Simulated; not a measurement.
# In2S4Hg2, r2SCAN: a self-consistent calculation at fixed positions

Program: an electronic-structure code (development build), plane waves with its own PAW datasets. The cell is a known structure type with other elements put in, then strained and with its atoms displaced. It was generated, and needn't be a real material.

## Input

Lengths are in Å, energies in eV and positions fractional. Keys for the starting density, mixing and convergence are left out.

```yaml
crystal:
  lattice:
    - [-3.85638, 3.861656, 3.284786]
    - [3.847356, -3.864708, 3.277738]
    - [3.861131, 3.869459, -3.288387]
  atoms:
    - { symbol: In, position: [0.749402, 0.252076, 0.492117] }
    - { symbol: In, position: [0.243276, 0.743887, 0.503479] }
    - { symbol: S, position: [0.677429, 0.182253, 0.852183] }
    - { symbol: S, position: [0.177113, 0.319871, 0.504644] }
    - { symbol: S, position: [0.330614, 0.838801, 0.163924] }
    - { symbol: S, position: [0.820346, 0.669587, 0.484176] }
    - { symbol: Hg, position: [0.250261, 0.244836, 0.992362] }
    - { symbol: Hg, position: [0.742518, 0.750861, 0.999982] }
kpoints:
  mp_grid: { grid: [4, 4, 4], shift: [0.0, 0.0, 0.0] }
magnetization:
  spin_polarized: false
scf:
  occupations: { method: fermi_dirac }
  lower_state_search: "off"
hamiltonian:
  pseudopotentials: { kind: paw }
  xc: r2scan
basis:
  ecutwfc: 500
```

## Result

- Free energy: -42504.7687 eV per cell, -5313.0961 eV per atom (its zero depends on the PAW datasets)
- Energy extrapolated to zero smearing: -42504.7004 eV per cell
- Valence electrons: 90
- k-points at the start of the run: 36
- Spin: not polarised

Electrons near each atom are the smooth valence density's integral over a sphere (radii in Å: In 1.40, S 1.32, Hg 1.40). The spheres may overlap, only waves up to 11 Å⁻¹ are summed, and the values aren't ionic charges.

| Atom | Electrons |
|---|---|
| In 1 | 11.49 |
| In 2 | 11.46 |
| S 3 | 5.20 |
| S 4 | 5.23 |
| S 5 | 5.27 |
| S 6 | 5.27 |
| Hg 7 | 18.39 |
| Hg 8 | 18.39 |

Long-wave Fourier components of the smooth valence density, as its integral over the cell times exp(-iG·r), in electrons:

| h k l | d, Å | Re | Im |
|---|---|---|---|
| 0 0 1 | 5.462 | 8.83 | -0.07 |
| 1 -1 0 | 5.455 | 9.21 | -0.43 |
| 0 1 -1 | 5.005 | 0.44 | 0.07 |
| 1 0 -1 | 5.004 | -2.84 | 0.21 |
| 1 0 0 | 5.001 | -0.67 | 0.13 |
| 0 1 0 | 4.990 | 0.26 | -0.41 |
| 1 -1 1 | 3.866 | 38.7 | 1.44 |
| 1 -1 -1 | 3.854 | 39.6 | -0.63 |
| 1 1 -1 | 3.281 | -30.6 | -0.89 |
| 0 1 -2 | 3.061 | -9.53 | -0.07 |
| 1 0 -2 | 3.058 | 7.94 | 0.27 |
| 2 -1 0 | 3.057 | 5.96 | -0.11 |
| 1 0 1 | 3.056 | -7.25 | 0.33 |
| 1 -2 1 | 3.056 | 7.78 | 0.03 |

This state isn't known to be the ground state.
